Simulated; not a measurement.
# P2Te2Pb2, PBE: a self-consistent calculation at fixed positions

Program: an electronic-structure code (development build), plane waves with its own PAW datasets. The cell is a known structure type with other elements put in, at an estimated volume. It was generated, and needn't be a real material.

## Input

Lengths are in Å, energies in eV and positions fractional. Keys for the starting density, mixing and convergence are left out.

```yaml
crystal:
  lattice:
    - [0.0, 4.190731, 0.0]
    - [4.190731, 0.0, 0.0]
    - [2.095366, 2.095366, -8.701389]
  atoms:
    - { symbol: P, position: [0.5, 0.0, 0.0] }
    - { symbol: P, position: [0.0, 0.5, 0.0] }
    - { symbol: Te, position: [0.3095, 0.3095, 0.381] }
    - { symbol: Te, position: [0.6905, 0.6905, 0.619] }
    - { symbol: Pb, position: [0.1145, 0.1145, 0.771] }
    - { symbol: Pb, position: [0.8855, 0.8855, 0.229] }
kpoints:
  mp_grid: { grid: [5, 5, 2], shift: [0.5, 0.5, 0.5] }
magnetization:
  spin_polarized: false
scf:
  occupations: { method: gaussian, width: 0.271 }
  lower_state_search: "off"
hamiltonian:
  pseudopotentials: { kind: paw }
  xc: pbe
basis:
  ecutwfc: 420
```

## Result

- Free energy: -39281.8874 eV per cell, -6546.9812 eV per atom (its zero depends on the PAW datasets)
- Energy extrapolated to zero smearing: -39281.7853 eV per cell
- Valence electrons: 70
- k-points at the start of the run: 15
- Spin: not polarised

Electrons near each atom are the smooth valence density's integral over a sphere (radii in Å: P 1.39, Te 1.40, Pb 1.40). The spheres may overlap, only waves up to 11 Å⁻¹ are summed, and the values aren't ionic charges.

| Atom | Electrons |
|---|---|
| P 1 | 4.16 |
| P 2 | 4.16 |
| Te 3 | 13.99 |
| Te 4 | 13.99 |
| Pb 5 | 11.99 |
| Pb 6 | 11.99 |

Long-wave Fourier components of the smooth valence density, as its integral over the cell times exp(-iG·r), in electrons:

| h k l | d, Å | Re | Im |
|---|---|---|---|
| 0 0 1 | 8.701 | -9.56 | 0.00 |
| 0 0 2 | 4.351 | -11.5 | 0.00 |
| 0 1 0 | 4.074 | 5.93 | 0.00 |
| 0 1 1 | 4.074 | 5.93 | 0.00 |
| 1 0 0 | 4.074 | 5.93 | 0.00 |
| 1 0 1 | 4.074 | 5.93 | 0.00 |
| 0 1 2 | 3.397 | 9.34 | 0.00 |
| 0 1 -1 | 3.397 | 9.33 | 0.00 |
| 1 0 2 | 3.397 | 9.34 | 0.00 |
| 1 0 -1 | 3.397 | 9.33 | 0.00 |
| 1 1 1 | 2.963 | 29.8 | 0.00 |
| 1 -1 0 | 2.963 | 29.8 | 0.00 |
| 0 0 3 | 2.901 | 8.84 | 0.00 |
| 1 1 0 | 2.805 | -14.0 | 0.00 |

This state isn't known to be the ground state.
